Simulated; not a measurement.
# Ti2Pr2Ge2, r2SCAN: a self-consistent calculation at fixed positions

Program: an electronic-structure code (development build), plane waves with its own PAW datasets. The cell is disordered. It was generated, and needn't be a real material.

## Input

Lengths are in Å, energies in eV and positions fractional. Keys for the starting density, mixing and convergence are left out.

```yaml
crystal:
  lattice:
    - [4.762914, 0.651432, -0.357676]
    - [-0.413326, 5.23238, 0.286671]
    - [0.402746, -0.220065, 5.568206]
  atoms:
    - { symbol: Ti, position: [0.114356, 0.4067, 0.237934] }
    - { symbol: Ti, position: [0.617783, 0.37715, 0.48801] }
    - { symbol: Pr, position: [0.435696, 0.889754, 0.237986] }
    - { symbol: Pr, position: [0.804187, 0.871226, 0.740433] }
    - { symbol: Ge, position: [0.718654, 0.365246, 0.940883] }
    - { symbol: Ge, position: [0.311511, 0.592321, 0.81808] }
kpoints:
  mp_grid: { grid: [4, 4, 3], shift: [0.5, 0.5, 0.0] }
magnetization:
  spin_polarized: false
scf:
  occupations: { method: fermi_dirac }
  lower_state_search: standard
hamiltonian:
  pseudopotentials: { kind: paw }
  xc: r2scan
basis:
  ecutwfc: 500
```

## Result

- Free energy: -27508.4151 eV per cell, -4584.7358 eV per atom (its zero depends on the PAW datasets)
- Energy extrapolated to zero smearing: -27508.1004 eV per cell
- Valence electrons: 78
- k-points at the start of the run: 24
- Spin: not polarised

Electrons near each atom are the smooth valence density's integral over a sphere (radii in Å: Ti 1.40, Pr 1.40, Ge 1.40). The spheres may overlap, only waves up to 11 Å⁻¹ are summed, and the values aren't ionic charges.

| Atom | Electrons |
|---|---|
| Ti 1 | 10.80 |
| Ti 2 | 10.96 |
| Pr 3 | 10.54 |
| Pr 4 | 10.55 |
| Ge 5 | 13.29 |
| Ge 6 | 13.25 |

Long-wave Fourier components of the smooth valence density, as its integral over the cell times exp(-iG·r), in electrons:

| h k l | d, Å | Re | Im |
|---|---|---|---|
| 0 0 1 | 5.587 | 7.42 | 4.88 |
| 0 1 0 | 5.249 | -19.8 | -1.92 |
| 1 0 0 | 4.814 | -12.0 | 5.80 |
| 0 1 1 | 3.844 | -13.2 | -3.39 |
| 0 1 -1 | 3.807 | 3.45 | 4.48 |
| 1 0 -1 | 3.662 | 11.7 | 0.41 |
| 1 1 0 | 3.645 | 11.8 | 2.09 |
| 1 0 1 | 3.631 | -6.77 | -2.35 |
| 1 -1 0 | 3.458 | -10.3 | 6.29 |
| 1 1 1 | 3.053 | -8.96 | 14.0 |
| 1 1 -1 | 3.052 | 15.7 | -20.3 |
| 1 -1 -1 | 2.957 | -7.51 | -3.66 |
| 1 -1 1 | 2.924 | -7.73 | 12.3 |
| 0 0 2 | 2.793 | -9.23 | 12.1 |

This state isn't known to be the ground state.
